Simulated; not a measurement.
# CsF6Bi, r2SCAN: a self-consistent calculation at fixed positions

Program: an electronic-structure code (development build), plane waves with its own PAW datasets. The cell is strained, with displaced atoms. It was generated, and needn't be a real material.

## Input

Lengths are in Å, energies in eV and positions fractional. Keys for the starting density, mixing and convergence are left out.

```yaml
crystal:
  lattice:
    - [4.045376, 2.363899, 2.846696]
    - [-3.994089, 2.335655, 2.796407]
    - [0.001184, -4.675619, 2.801676]
  atoms:
    - { symbol: Cs, position: [0.522404, 0.496364, 0.500908] }
    - { symbol: F, position: [0.725998, 0.775083, 0.110314] }
    - { symbol: F, position: [0.083017, 0.714864, 0.760258] }
    - { symbol: F, position: [0.792806, 0.08882, 0.692602] }
    - { symbol: F, position: [0.29134, 0.239061, 0.895089] }
    - { symbol: F, position: [0.880508, 0.272931, 0.220568] }
    - { symbol: F, position: [0.22719, 0.916015, 0.285216] }
    - { symbol: Bi, position: [0.01944, 0.016358, 0.994695] }
kpoints:
  mp_grid: { grid: [4, 4, 4], shift: [0.5, 0.5, 0.5] }
magnetization:
  spin_polarized: false
scf:
  occupations: { method: fermi_dirac }
  lower_state_search: "off"
hamiltonian:
  pseudopotentials: { kind: paw }
  xc: r2scan
basis:
  ecutwfc: 500
```

## Result

- Free energy: -22956.9945 eV per cell, -2869.6243 eV per atom (its zero depends on the PAW datasets)
- Energy extrapolated to zero smearing: -22956.9945 eV per cell
- Valence electrons: 66
- k-points at the start of the run: 32
- Spin: not polarised

Electrons near each atom are the smooth valence density's integral over a sphere (radii in Å: Cs 1.40, F 0.96, Bi 1.40). The spheres may overlap, only waves up to 11 Å⁻¹ are summed, and the values aren't ionic charges.

| Atom | Electrons |
|---|---|
| Cs 1 | 6.68 |
| F 2 | 6.66 |
| F 3 | 6.69 |
| F 4 | 6.69 |
| F 5 | 6.71 |
| F 6 | 6.70 |
| F 7 | 6.70 |
| Bi 8 | 13.06 |

Long-wave Fourier components of the smooth valence density, as the integral over the cell of the density times exp(-iG·r), in electrons:

| h k l | d, Å | Re | Im |
|---|---|---|---|
| 1 0 0 | 5.425 | 15.8 | 0.74 |
| 0 0 1 | 5.386 | 13.5 | 0.06 |
| 0 1 0 | 5.348 | 15.6 | -1.56 |
| 1 0 -1 | 4.059 | 9.54 | -3.53 |
| 0 1 -1 | 4.035 | 10.4 | -0.44 |
| 1 -1 0 | 4.019 | 13.1 | -1.55 |
| 1 1 0 | 3.628 | 14.4 | -1.13 |
| 1 0 1 | 3.622 | 14.7 | -0.39 |
| 0 1 1 | 3.594 | 12.6 | -2.06 |
| 1 1 -1 | 3.250 | 12.8 | -0.95 |
| 1 -1 1 | 3.225 | 12.9 | 1.10 |
| 1 -1 -1 | 3.217 | 13.5 | -1.32 |
| 1 1 1 | 2.815 | -22.4 | -1.81 |
| 2 0 0 | 2.712 | -6.81 | 0.59 |

This state isn't known to be the ground state.
